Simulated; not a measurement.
# Dy3In3Ag3, r2SCAN: a self-consistent calculation at fixed positions

Program: an electronic-structure code (development build), plane waves with its own PAW datasets. The cell is a known structure type with other elements put in, at an estimated volume. It was generated, and needn't be a real material.

## Input

Lengths are in Å, energies in eV and positions fractional. Keys for the starting density, mixing and convergence are left out.

```yaml
crystal:
  lattice:
    - [3.83688457, 6.64567778, 0.0]
    - [-3.83688457, 6.64567778, 0.0]
    - [0.0, 0.0, 3.8957906]
  atoms:
    - { symbol: Dy, position: [0.585, 0.415, 0.5] }
    - { symbol: Dy, position: [0.415, 0.0, 0.5] }
    - { symbol: Dy, position: [0.0, 0.585, 0.5] }
    - { symbol: In, position: [0.245, 0.755, 0.0] }
    - { symbol: In, position: [0.755, 0.0, 0.0] }
    - { symbol: In, position: [0.0, 0.245, 0.0] }
    - { symbol: Ag, position: [0.0, 0.0, 0.5] }
    - { symbol: Ag, position: [0.3333, 0.3334, 0.0] }
    - { symbol: Ag, position: [0.6667, 0.6666, 0.0] }
kpoints:
  mp_grid: { grid: [3, 3, 5], shift: [0.0, 0.0, 0.5] }
magnetization:
  spin_polarized: false
scf:
  occupations: { method: fermi_dirac }
hamiltonian:
  pseudopotentials: { kind: paw }
  xc: r2scan
basis:
  ecutwfc: 500
```

## Result

- Free energy: -71491.7177 eV per cell, -7943.5242 eV per atom (its zero depends on the PAW datasets)
- Energy extrapolated to zero smearing: -71491.2182 eV per cell
- Valence electrons: 156
- k-points at the start of the run: 23 (the crystal's symmetry wasn't imposed)
- Spin: not polarised

Electrons near each atom are the smooth valence density's integral over a sphere (radii in Å: Dy 1.40, In 1.40, Ag 1.40). The spheres may overlap, only waves up to 11 Å⁻¹ are summed, and the values aren't ionic charges.

| Atom | Electrons |
|---|---|
| Dy 1 | 17.83 |
| Dy 2 | 17.83 |
| Dy 3 | 17.83 |
| In 4 | 11.61 |
| In 5 | 11.61 |
| In 6 | 11.61 |
| Ag 7 | 18.40 |
| Ag 8 | 18.25 |
| Ag 9 | 18.25 |

Long-wave Fourier components of the smooth valence density, as its integral over the cell times exp(-iG·r), in electrons:

| h k l | d, Å | Re | Im |
|---|---|---|---|
| 0 1 0 | 6.646 | -0.73 | 0.00 |
| 1 0 0 | 6.646 | -0.71 | 0.00 |
| 1 1 0 | 6.646 | -0.71 | 0.00 |
| 0 0 1 | 3.896 | -1.89 | 0.00 |
| 1 -1 0 | 3.837 | 17.2 | -10.1 |
| 1 2 0 | 3.837 | 17.2 | -10.1 |
| 2 1 0 | 3.837 | 17.2 | 10.1 |
| 0 1 1 | 3.361 | -8.67 | 0.00 |
| 0 1 -1 | 3.361 | -8.67 | 0.00 |
| 1 0 1 | 3.361 | -8.65 | 0.00 |
| 1 0 -1 | 3.361 | -8.65 | 0.00 |
| 1 1 1 | 3.361 | -8.65 | 0.00 |
| 1 1 -1 | 3.361 | -8.65 | 0.00 |
| 0 2 0 | 3.323 | 18.2 | 0.00 |

This state isn't known to be the ground state.
